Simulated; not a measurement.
# Np2Ir4, PBE: a self-consistent calculation at fixed positions

Program: an electronic-structure code (development build), plane waves with its own PAW datasets. The cell matches entry 1523574 of the Crystallography Open Database, at 1.017 times its volume per atom.

## Input

Lengths are in Å, energies in eV and positions fractional. Keys for the starting density, mixing and convergence are left out.

```yaml
crystal:
  lattice:
    - [0.0, 3.762368, 3.762368]
    - [3.762368, 0.0, 3.762368]
    - [3.762368, 3.762368, 0.0]
  atoms:
    - { symbol: Np, position: [0.0, 0.0, 0.0] }
    - { symbol: Np, position: [0.25, 0.25, 0.25] }
    - { symbol: Ir, position: [0.625, 0.625, 0.625] }
    - { symbol: Ir, position: [0.125, 0.625, 0.625] }
    - { symbol: Ir, position: [0.625, 0.625, 0.125] }
    - { symbol: Ir, position: [0.625, 0.125, 0.625] }
kpoints:
  mp_grid: { grid: [4, 4, 4], shift: [0.0, 0.0, 0.0] }
magnetization:
  spin_polarized: false
scf:
  occupations: { method: fermi_dirac }
  lower_state_search: "off"
hamiltonian:
  pseudopotentials: { kind: paw }
  xc: pbe
basis:
  ecutwfc: 420
```

## Result

- Free energy: -76872.4211 eV per cell, -12812.0702 eV per atom (its zero depends on the PAW datasets)
- Energy extrapolated to zero smearing: -76872.1279 eV per cell
- Valence electrons: 98
- k-points at the start of the run: 8
- Spin: not polarised

Electrons near each atom are the smooth valence density's integral over a sphere (radii in Å: Np 1.40, Ir 1.40). The spheres may overlap, only waves up to 11 Å⁻¹ are summed, and the values aren't ionic charges.

| Atom | Electrons |
|---|---|
| Np 1 | 12.14 |
| Np 2 | 12.14 |
| Ir 3 | 16.20 |
| Ir 4 | 16.20 |
| Ir 5 | 16.20 |
| Ir 6 | 16.20 |

Long-wave Fourier components of the smooth valence density, as the integral over the cell of the density times exp(-iG·r), in electrons:

| h k l | d, Å | Re | Im |
|---|---|---|---|
| 0 0 1 | 4.344 | -8.63 | 8.63 |
| 0 1 0 | 4.344 | -8.63 | 8.63 |
| 1 0 0 | 4.344 | -8.63 | 8.63 |
| 1 1 1 | 4.344 | -8.63 | -8.63 |
| 0 1 -1 | 2.660 | 10.5 | 0.00 |
| 1 0 -1 | 2.660 | 10.5 | 0.00 |
| 1 1 2 | 2.660 | 10.5 | 0.00 |
| 1 2 1 | 2.660 | 10.5 | 0.00 |
| 1 -1 0 | 2.660 | 10.5 | 0.00 |
| 2 1 1 | 2.660 | 10.5 | 0.00 |
| 0 1 2 | 2.269 | 13.8 | 13.8 |
| 0 2 1 | 2.269 | 13.8 | 13.8 |
| 1 0 2 | 2.269 | 13.8 | 13.8 |
| 1 1 -1 | 2.269 | 13.8 | -13.8 |

This state isn't known to be the ground state.
